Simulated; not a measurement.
# H2Au2Co2, PBE: a self-consistent calculation at fixed positions

Program: an electronic-structure code (development build), plane waves with its own PAW datasets. The cell is a known structure type with other elements put in, at an estimated volume. It was generated, and needn't be a real material.

## Input

Lengths are in Å, energies in eV and positions fractional. Keys for the starting density, mixing and convergence are left out.

```yaml
crystal:
  lattice:
    - [4.390261, 0.0, 0.0]
    - [0.0, 4.230165, 0.0]
    - [0.0, 0.0, 7.40463]
  atoms:
    - { symbol: H, position: [0.0, 0.0, 0.5498] }
    - { symbol: H, position: [0.5, 0.5, 0.4502] }
    - { symbol: Au, position: [0.0, 0.0, 0.0127] }
    - { symbol: Au, position: [0.5, 0.5, 0.9873] }
    - { symbol: Co, position: [0.0, 0.5, 0.2725] }
    - { symbol: Co, position: [0.5, 0.0, 0.7275] }
kpoints:
  mp_grid: { grid: [4, 4, 3], shift: [0.0, 0.0, 0.0] }
magnetization:
  spin_polarized: false
scf:
  occupations: { method: fermi_dirac }
  lower_state_search: "off"
hamiltonian:
  pseudopotentials: { kind: paw }
  xc: pbe
basis:
  ecutwfc: 420
```

## Result

- Free energy: -36572.6902 eV per cell, -6095.4484 eV per atom (its zero depends on the PAW datasets)
- Energy extrapolated to zero smearing: -36572.3993 eV per cell
- Valence electrons: 74
- k-points at the start of the run: 18
- Spin: not polarised

Electrons near each atom are the smooth valence density's integral over a sphere (radii in Å: H 0.66, Au 1.40, Co 1.39). The spheres may overlap, only waves up to 11 Å⁻¹ are summed, and the values aren't ionic charges.

| Atom | Electrons |
|---|---|
| H 1 | 0.47 |
| H 2 | 0.47 |
| Au 3 | 17.60 |
| Au 4 | 17.60 |
| Co 5 | 15.74 |
| Co 6 | 15.74 |

Long-wave Fourier components of the smooth valence density, as its integral over the cell times exp(-iG·r), in electrons:

| h k l | d, Å | Re | Im |
|---|---|---|---|
| 0 0 1 | 7.405 | 28.4 | 0.00 |
| 1 0 1 | 3.776 | 0.00 | -28.9 |
| 1 0 -1 | 3.776 | 0.00 | 28.9 |
| 0 0 2 | 3.702 | 1.86 | 0.00 |
| 0 1 1 | 3.673 | 0.00 | 25.2 |
| 0 1 -1 | 3.673 | 0.00 | -25.2 |
| 1 1 0 | 3.046 | -0.25 | 0.00 |
| 1 -1 0 | 3.046 | -0.25 | 0.00 |
| 1 0 2 | 2.830 | 0.00 | 2.27 |
| 1 0 -2 | 2.830 | 0.00 | -2.27 |
| 1 1 1 | 2.817 | 24.2 | 0.00 |
| 1 1 -1 | 2.817 | 24.2 | 0.00 |
| 1 -1 1 | 2.817 | 24.2 | 0.00 |
| 1 -1 -1 | 2.817 | 24.2 | 0.00 |

This state isn't known to be the ground state.
